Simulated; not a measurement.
# Pd2SbMn, PBE: a self-consistent calculation at fixed positions

Program: an electronic-structure code (development build), plane waves with its own PAW datasets. The cell is a known structure type with other elements put in, at an estimated volume. It was generated, and needn't be a real material.

## Input

Lengths are in Å, energies in eV and positions fractional. Keys for the starting density, mixing and convergence are left out.

```yaml
crystal:
  lattice:
    - [0.0, 3.23275, 3.23275]
    - [3.23275, 0.0, 3.23275]
    - [3.23275, 3.23275, 0.0]
  atoms:
    - { symbol: Pd, position: [0.5, 0.5, 0.5] }
    - { symbol: Sb, position: [0.75, 0.75, 0.75] }
    - { symbol: Mn, position: [0.25, 0.25, 0.25] }
    - { symbol: Pd, position: [0.0, 0.0, 0.0] }
kpoints:
  mp_grid: { grid: [5, 5, 5], shift: [0.0, 0.0, 0.0] }
magnetization:
  spin_polarized: false
scf:
  occupations: { method: fermi_dirac }
  lower_state_search: "off"
hamiltonian:
  pseudopotentials: { kind: paw }
  xc: pbe
basis:
  ecutwfc: 420
```

## Result

- Free energy: -24328.2435 eV per cell, -6082.0609 eV per atom (its zero depends on the PAW datasets)
- Energy extrapolated to zero smearing: -24328.0809 eV per cell
- Valence electrons: 66
- k-points at the start of the run: 10
- Spin: not polarised

Electrons near each atom are the smooth valence density's integral over a sphere (radii in Å: Pd 1.40, Sb 1.40, Mn 1.40). The spheres may overlap, only waves up to 11 Å⁻¹ are summed, and the values aren't ionic charges.

| Atom | Electrons |
|---|---|
| Pd 1 | 17.35 |
| Sb 2 | 13.13 |
| Mn 3 | 14.19 |
| Pd 4 | 17.35 |

Long-wave Fourier components of the smooth valence density, as its integral over the cell times exp(-iG·r), in electrons:

| h k l | d, Å | Re | Im |
|---|---|---|---|
| 0 0 1 | 3.733 | 0.00 | -1.32 |
| 0 1 0 | 3.733 | 0.00 | -1.32 |
| 1 0 0 | 3.733 | 0.00 | -1.32 |
| 1 1 1 | 3.733 | 0.00 | 1.32 |
| 0 1 1 | 3.233 | 4.44 | 0.00 |
| 1 0 1 | 3.233 | 4.44 | 0.00 |
| 1 1 0 | 3.233 | 4.44 | 0.00 |
| 0 1 -1 | 2.286 | 33.0 | 0.00 |
| 1 0 -1 | 2.286 | 33.0 | 0.00 |
| 1 1 2 | 2.286 | 33.0 | 0.00 |
| 1 2 1 | 2.286 | 33.0 | 0.00 |
| 1 -1 0 | 2.286 | 33.0 | 0.00 |
| 2 1 1 | 2.286 | 33.0 | 0.00 |
| 0 1 2 | 1.949 | 0.00 | 1.66 |

This state isn't known to be the ground state.
